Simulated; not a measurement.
# MgCl2O2H4, B3LYP: a self-consistent calculation at fixed positions

Program: an electronic-structure code (development build), plane waves with its own PAW datasets. The cell is strained, with displaced atoms. It was generated, and needn't be a real material.

## Input

Lengths are in Å, energies in eV and positions fractional. Keys for the starting density, mixing and convergence are left out.

```yaml
crystal:
  lattice:
    - [3.820567, 4.415833, 0.042362]
    - [3.784155, -4.384365, 0.056555]
    - [0.53662, 0.008403, -3.671913]
  atoms:
    - { symbol: Mg, position: [0.007788, 0.993652, 0.002655] }
    - { symbol: Cl, position: [0.236936, 0.243186, 0.430372] }
    - { symbol: Cl, position: [0.755238, 0.765242, 0.570378] }
    - { symbol: O, position: [0.233537, 0.768861, 0.011496] }
    - { symbol: O, position: [0.750032, 0.261141, 0.002251] }
    - { symbol: H, position: [0.39805, 0.76302, 0.868944] }
    - { symbol: H, position: [0.206499, 0.591615, 0.135853] }
    - { symbol: H, position: [0.599902, 0.235098, 0.129814] }
    - { symbol: H, position: [0.763052, 0.380555, 0.844129] }
kpoints:
  mp_grid: { grid: [2, 2, 3], shift: [0, 0, 0] }
magnetization:
  spin_polarized: false
scf:
  occupations: { method: fermi_dirac }
hamiltonian:
  pseudopotentials: { kind: paw }
  xc: b3lyp
basis:
  ecutwfc: 420
```

## Result

The hybrid ran on the mesh above. Its free energy and density were then corrected to a 3×3×5 mesh, by adding the change that a BLYP run showed between the two meshes.

- Free energy: -5306.8227 eV per cell, -589.6470 eV per atom (its zero depends on the PAW datasets)
- Valence electrons: 40
- k-points at the start of the run: 8
- Spin: not polarised

Electrons near each atom are the smooth valence density's integral over a sphere (radii in Å: Mg 1.40, Cl 1.28, O 0.95, H 0.66). The spheres may overlap, only waves up to 11 Å⁻¹ are summed, and the values aren't ionic charges.

| Atom | Electrons |
|---|---|
| Mg 1 | 9.00 |
| Cl 2 | 6.26 |
| Cl 3 | 6.26 |
| O 4 | 5.89 |
| O 5 | 6.15 |
| H 6 | 0.82 |
| H 7 | 0.80 |
| H 8 | 1.10 |
| H 9 | 1.38 |

Long-wave Fourier components of the smooth valence density, as its integral over the cell times exp(-iG·r), in electrons:

| h k l | d, Å | Re | Im |
|---|---|---|---|
| 1 0 0 | 5.747 | 8.95 | -0.31 |
| 0 1 0 | 5.704 | 8.67 | 0.19 |
| 1 -1 0 | 4.400 | 5.87 | -1.77 |
| 1 1 0 | 3.769 | 9.88 | -0.39 |
| 0 0 1 | 3.679 | 10.9 | -0.51 |
| 1 0 1 | 3.254 | 2.86 | -0.58 |
| 0 1 1 | 3.238 | 3.21 | 0.15 |
| 1 0 -1 | 2.963 | 10.3 | 0.00 |
| 0 1 -1 | 2.963 | 9.29 | 0.24 |
| 2 0 0 | 2.874 | -9.14 | -2.09 |
| 0 2 0 | 2.852 | -9.00 | 2.60 |
| 1 -1 1 | 2.827 | -8.61 | -1.95 |
| 1 1 1 | 2.825 | 22.6 | -0.72 |
| 1 -1 -1 | 2.817 | -8.31 | -2.41 |

This state isn't known to be the ground state.
